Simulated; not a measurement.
# Cr2S4Li2, a composed functional: a self-consistent calculation at fixed positions

Program: an electronic-structure code (development build), plane waves with its own PAW datasets. The cell is strained, with displaced atoms. It was generated, and needn't be a real material.

## Input

Lengths are in Å, energies in eV and positions fractional. Keys for the starting density, mixing and convergence are left out.

```yaml
crystal:
  lattice:
    - [5.246198, 2.85611, 0.008346]
    - [-1.83303, 3.002117, -0.032465]
    - [0.035545, -0.044777, 6.111592]
  atoms:
    - { symbol: Cr, position: [0.984246, 0.99988, 0.985937] }
    - { symbol: Cr, position: [0.498556, 0.525692, 0.989715] }
    - { symbol: S, position: [0.177487, 0.491358, 0.213348] }
    - { symbol: S, position: [0.67353, 0.017417, 0.232165] }
    - { symbol: S, position: [0.330748, 0.987079, 0.781659] }
    - { symbol: S, position: [0.831937, 0.469948, 0.760551] }
    - { symbol: Li, position: [0.002907, 0.999335, 0.497602] }
    - { symbol: Li, position: [0.495522, 0.517435, 0.483201] }
kpoints:
  mp_grid: { grid: [3, 5, 3], shift: [0.5, 0.5, 0.5] }
magnetization:
  spin_polarized: false
scf:
  occupations: { method: fermi_dirac, width: 0.0394 }
  lower_state_search: "off"
hamiltonian:
  pseudopotentials: { kind: paw }
  xc: { exchange: { rpw86: 0.79, slater: 0.21 }, correlation: pbe }
basis:
  ecutwfc: 420
```

## Result

- Free energy: -10785.3453 eV per cell, -1348.1682 eV per atom (its zero depends on the PAW datasets)
- Energy extrapolated to zero smearing: -10785.3022 eV per cell
- Valence electrons: 58
- k-points at the start of the run: 23
- Spin: not polarised

Electrons near each atom are the smooth valence density's integral over a sphere (radii in Å: Cr 1.40, S 1.32, Li 1.40). The spheres may overlap, only waves up to 11 Å⁻¹ are summed, and the values aren't ionic charges.

| Atom | Electrons |
|---|---|
| Cr 1 | 13.38 |
| Cr 2 | 13.41 |
| S 3 | 5.38 |
| S 4 | 5.37 |
| S 5 | 5.42 |
| S 6 | 5.40 |
| Li 7 | 2.72 |
| Li 8 | 2.73 |

Long-wave Fourier components of the smooth valence density, as the integral over the cell of the density times exp(-iG·r), in electrons:

| h k l | d, Å | Re | Im |
|---|---|---|---|
| 0 0 1 | 6.111 | 22.8 | 1.64 |
| 1 0 0 | 5.966 | -0.14 | 0.92 |
| 1 0 1 | 4.273 | -0.26 | 0.85 |
| 1 0 -1 | 4.264 | -0.03 | -0.46 |
| 0 1 0 | 3.513 | 0.18 | 0.99 |
| 1 -1 0 | 3.095 | 16.7 | 3.25 |
| 0 1 -1 | 3.070 | 0.35 | 0.90 |
| 0 0 2 | 3.055 | 11.9 | 2.94 |
| 0 1 1 | 3.022 | -0.09 | 1.62 |
| 2 0 0 | 2.983 | 16.3 | 2.32 |
| 1 1 0 | 2.963 | 18.0 | -0.82 |
| 1 -1 1 | 2.780 | 20.7 | 2.94 |
| 1 -1 -1 | 2.742 | 5.99 | 1.84 |
| 1 0 2 | 2.722 | -0.11 | 0.04 |

This state isn't known to be the ground state. Spin polarisation was switched off, and a magnetic state may lie much lower.
